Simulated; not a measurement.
# Pa, HSE06: a self-consistent calculation at fixed positions

Program: an electronic-structure code (development build), plane waves with its own PAW datasets. The cell is a known structure type with other elements put in, then strained and with its atoms displaced. It was generated, and needn't be a real material.

## Input

Lengths are in Å, energies in eV and positions fractional. Keys for the starting density, mixing and convergence are left out.

```yaml
crystal:
  lattice:
    - [-0.048158, 2.348066, 2.429755]
    - [2.392538, -0.059549, 2.441146]
    - [2.374201, 2.34112, -0.041213]
  atoms:
    - { symbol: Pa, position: [0.007952, 0.018618, 0.005761] }
kpoints:
  mp_grid: { grid: [4, 4, 4], shift: [0, 0, 0] }
magnetization:
  spin_polarized: false
scf:
  occupations: { method: fermi_dirac }
hamiltonian:
  pseudopotentials: { kind: paw }
  xc: hse06
basis:
  ecutwfc: 420
```

## Result

The hybrid ran on the mesh above. Its free energy and density were then corrected to a 6×6×6 mesh, by adding the change that a PBE run showed between the two meshes.

- Free energy: -13648.4684 eV per cell, -13648.4684 eV per atom (its zero depends on the PAW datasets)
- Valence electrons: 13
- k-points at the start of the run: 36
- Spin: not polarised

Electrons near each atom are the smooth valence density's integral over a sphere (radii in Å: Pa 1.40). The spheres may overlap, only waves up to 11 Å⁻¹ are summed, and the values aren't ionic charges.

| Atom | Electrons |
|---|---|
| Pa 1 | 9.70 |

Long-wave Fourier components of the smooth valence density, as its integral over the cell times exp(-iG·r), in electrons:

| h k l | d, Å | Re | Im |
|---|---|---|---|
| 0 1 0 | 2.820 | 3.96 | -0.47 |
| 1 0 0 | 2.802 | 3.93 | -0.20 |
| 0 0 1 | 2.790 | 3.89 | -0.14 |
| 1 1 1 | 2.727 | 3.62 | -0.75 |
| 1 1 0 | 2.455 | 2.82 | -0.47 |
| 0 1 1 | 2.407 | 2.70 | -0.42 |
| 1 0 1 | 2.373 | 2.62 | -0.23 |
| 1 0 -1 | 1.730 | 0.86 | -0.01 |
| 0 1 -1 | 1.726 | 0.85 | -0.07 |
| 1 -1 0 | 1.714 | 0.81 | 0.05 |
| 1 2 1 | 1.708 | 0.76 | -0.25 |
| 2 1 1 | 1.688 | 0.72 | -0.19 |
| 1 1 2 | 1.667 | 0.66 | -0.16 |
| 1 1 -1 | 1.484 | 0.14 | -0.02 |

This state isn't known to be the ground state.
